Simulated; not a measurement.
# Ga8Mn4Co4, PBE: a self-consistent calculation at fixed positions

Program: an electronic-structure code (development build), plane waves with its own PAW datasets. The cell is disordered. It was generated, and needn't be a real material.

## Input

Lengths are in Å, energies in eV and positions fractional. Keys for the starting density, mixing and convergence are left out.

```yaml
crystal:
  lattice:
    - [5.327675, -0.71981, 0.223455]
    - [0.518253, 5.867946, 1.092842]
    - [-1.288054, -0.079506, 6.285624]
  atoms:
    - { symbol: Ga, position: [0.163891, 0.657805, 0.743584] }
    - { symbol: Ga, position: [0.51839, 0.298562, 0.840521] }
    - { symbol: Ga, position: [0.0981, 0.284691, 0.867844] }
    - { symbol: Ga, position: [0.625351, 0.143452, 0.219735] }
    - { symbol: Ga, position: [0.199189, 0.133503, 0.218747] }
    - { symbol: Ga, position: [0.291089, 0.942239, 0.942134] }
    - { symbol: Ga, position: [0.79274, 0.477119, 0.62847] }
    - { symbol: Ga, position: [0.407225, 0.024526, 0.608748] }
    - { symbol: Mn, position: [0.862588, 0.963743, 0.007574] }
    - { symbol: Mn, position: [0.424729, 0.789333, 0.32992] }
    - { symbol: Mn, position: [0.994636, 0.554038, 0.079927] }
    - { symbol: Mn, position: [0.001171, 0.186607, 0.514358] }
    - { symbol: Co, position: [0.569938, 0.662495, 0.924719] }
    - { symbol: Co, position: [0.789472, 0.852056, 0.657865] }
    - { symbol: Co, position: [0.429323, 0.382967, 0.416083] }
    - { symbol: Co, position: [0.982272, 0.73652, 0.389292] }
kpoints:
  mp_grid: { grid: [4, 3, 3], shift: [0.0, 0.5, 0.5] }
magnetization:
  spin_polarized: false
scf:
  occupations: { method: fermi_dirac }
  lower_state_search: "off"
hamiltonian:
  pseudopotentials: { kind: paw }
  xc: pbe
basis:
  ecutwfc: 420
```

## Result

- Free energy: -66351.5992 eV per cell, -4146.9750 eV per atom (its zero depends on the PAW datasets)
- Energy extrapolated to zero smearing: -66351.2003 eV per cell
- Valence electrons: 232
- k-points at the start of the run: 19
- Spin: not polarised

Electrons near each atom are the smooth valence density's integral over a sphere (radii in Å: Ga 1.40, Mn 1.40, Co 1.39). The spheres may overlap, only waves up to 11 Å⁻¹ are summed, and the values aren't ionic charges.

| Atom | Electrons |
|---|---|
| Ga 1 | 12.88 |
| Ga 2 | 12.74 |
| Ga 3 | 13.15 |
| Ga 4 | 12.55 |
| Ga 5 | 13.03 |
| Ga 6 | 12.97 |
| Ga 7 | 12.94 |
| Ga 8 | 12.83 |
| Mn 9 | 14.94 |
| Mn 10 | 14.72 |
| Mn 11 | 14.58 |
| Mn 12 | 14.76 |
| Co 13 | 16.99 |
| Co 14 | 17.23 |
| Co 15 | 16.94 |
| Co 16 | 16.88 |

Long-wave Fourier components of the smooth valence density, as its integral over the cell times exp(-iG·r), in electrons:

| h k l | d, Å | Re | Im |
|---|---|---|---|
| 0 0 1 | 6.271 | -2.86 | 11.7 |
| 0 1 0 | 5.924 | 10.7 | 9.33 |
| 1 0 0 | 5.314 | 4.54 | -3.11 |
| 0 1 1 | 4.657 | -2.88 | -4.56 |
| 1 0 -1 | 4.399 | 11.1 | -2.72 |
| 0 1 -1 | 4.024 | 7.48 | 11.9 |
| 1 -1 0 | 3.985 | 11.3 | -12.6 |
| 1 1 0 | 3.927 | -15.8 | 3.62 |
| 1 0 1 | 3.780 | -10.6 | -0.03 |
| 1 -1 -1 | 3.742 | 1.63 | 3.65 |
| 1 1 -1 | 3.353 | -9.25 | -4.45 |
| 1 1 1 | 3.304 | 7.13 | -13.2 |
| 0 0 2 | 3.135 | 9.46 | 17.3 |
| 1 -1 1 | 3.080 | -6.06 | 15.6 |

This state isn't known to be the ground state.
